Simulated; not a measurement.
# Sc2O4Cu2, r2SCAN +U: a self-consistent calculation at fixed positions

Program: an electronic-structure code (development build), plane waves with its own PAW datasets. The cell matches entry 1531592 of the Crystallography Open Database, at 1.043 times its volume per atom.

## Input

Lengths are in Å, energies in eV and positions fractional. Keys for the starting density, mixing and convergence are left out.

```yaml
crystal:
  lattice:
    - [3.28257951, 0.0, 0.0]
    - [-1.64128976, 2.84279601, 0.0]
    - [0.0, 0.0, 11.5292428]
  atoms:
    - { symbol: Sc, position: [0.0, 0.0, 0.0] }
    - { symbol: Sc, position: [0.0, 0.0, 0.5] }
    - { symbol: O, position: [0.3333, 0.6667, 0.0894] }
    - { symbol: O, position: [0.6666, 0.3333, 0.5894] }
    - { symbol: O, position: [0.3333, 0.6667, 0.4106] }
    - { symbol: O, position: [0.6667, 0.3334, 0.9106] }
    - { symbol: Cu, position: [0.3333, 0.6667, 0.25] }
    - { symbol: Cu, position: [0.6666, 0.3333, 0.75] }
kpoints:
  mp_grid: { grid: [6, 6, 2], shift: [0.0, 0.0, 0.5] }
magnetization:
  spin_polarized: false
scf:
  occupations: { method: fermi_dirac }
hamiltonian:
  pseudopotentials: { kind: paw }
  xc: r2scan
  hubbard:
    projectors: all-electron-ortho-atomic
    sites: [{ species: Cu, l: d, u_eff: 5.45 }]
basis:
  ecutwfc: 500
```

## Result

- Free energy: -19826.8292 eV per cell, -2478.3536 eV per atom (its zero depends on the PAW datasets)
- Energy extrapolated to zero smearing: -19826.8292 eV per cell
- Valence electrons: 84
- k-points at the start of the run: 36
- Spin: not polarised

Electrons near each atom are the smooth valence density's integral over a sphere (radii in Å: Sc 1.40, O 0.95, Cu 1.40). The spheres may overlap, only waves up to 11 Å⁻¹ are summed, and the values aren't ionic charges.

| Atom | Electrons |
|---|---|
| Sc 1 | 9.75 |
| Sc 2 | 9.75 |
| O 3 | 5.77 |
| O 4 | 5.77 |
| O 5 | 5.77 |
| O 6 | 5.77 |
| Cu 7 | 18.92 |
| Cu 8 | 18.92 |

Eigenvalues of the Hubbard occupation matrices (for one spin):

- Cu 7 3d: 0.89 1.00 1.00 1.00 1.00
- Cu 8 3d: 0.89 1.00 1.00 1.00 1.00

Long-wave Fourier components of the smooth valence density, as its integral over the cell times exp(-iG·r), in electrons:

| h k l | d, Å | Re | Im |
|---|---|---|---|
| 0 0 2 | 5.765 | -7.14 | 0.00 |
| 0 0 4 | 2.882 | 29.9 | 0.00 |
| 1 -1 0 | 2.843 | -11.1 | -0.01 |
| 1 0 0 | 2.843 | -11.1 | -0.01 |
| 0 1 0 | 2.843 | -11.1 | 0.00 |
| 1 -1 1 | 2.760 | 32.2 | 0.01 |
| 1 -1 -1 | 2.760 | -32.2 | -0.01 |
| 1 0 1 | 2.760 | -32.2 | -0.01 |
| 1 0 -1 | 2.760 | 32.2 | 0.01 |
| 0 1 1 | 2.760 | 32.2 | 0.00 |
| 0 1 -1 | 2.760 | -32.2 | 0.00 |
| 1 -1 2 | 2.550 | 20.8 | 0.00 |
| 1 -1 -2 | 2.550 | 20.8 | 0.00 |
| 1 0 2 | 2.550 | 20.8 | 0.01 |

This state isn't known to be the ground state.
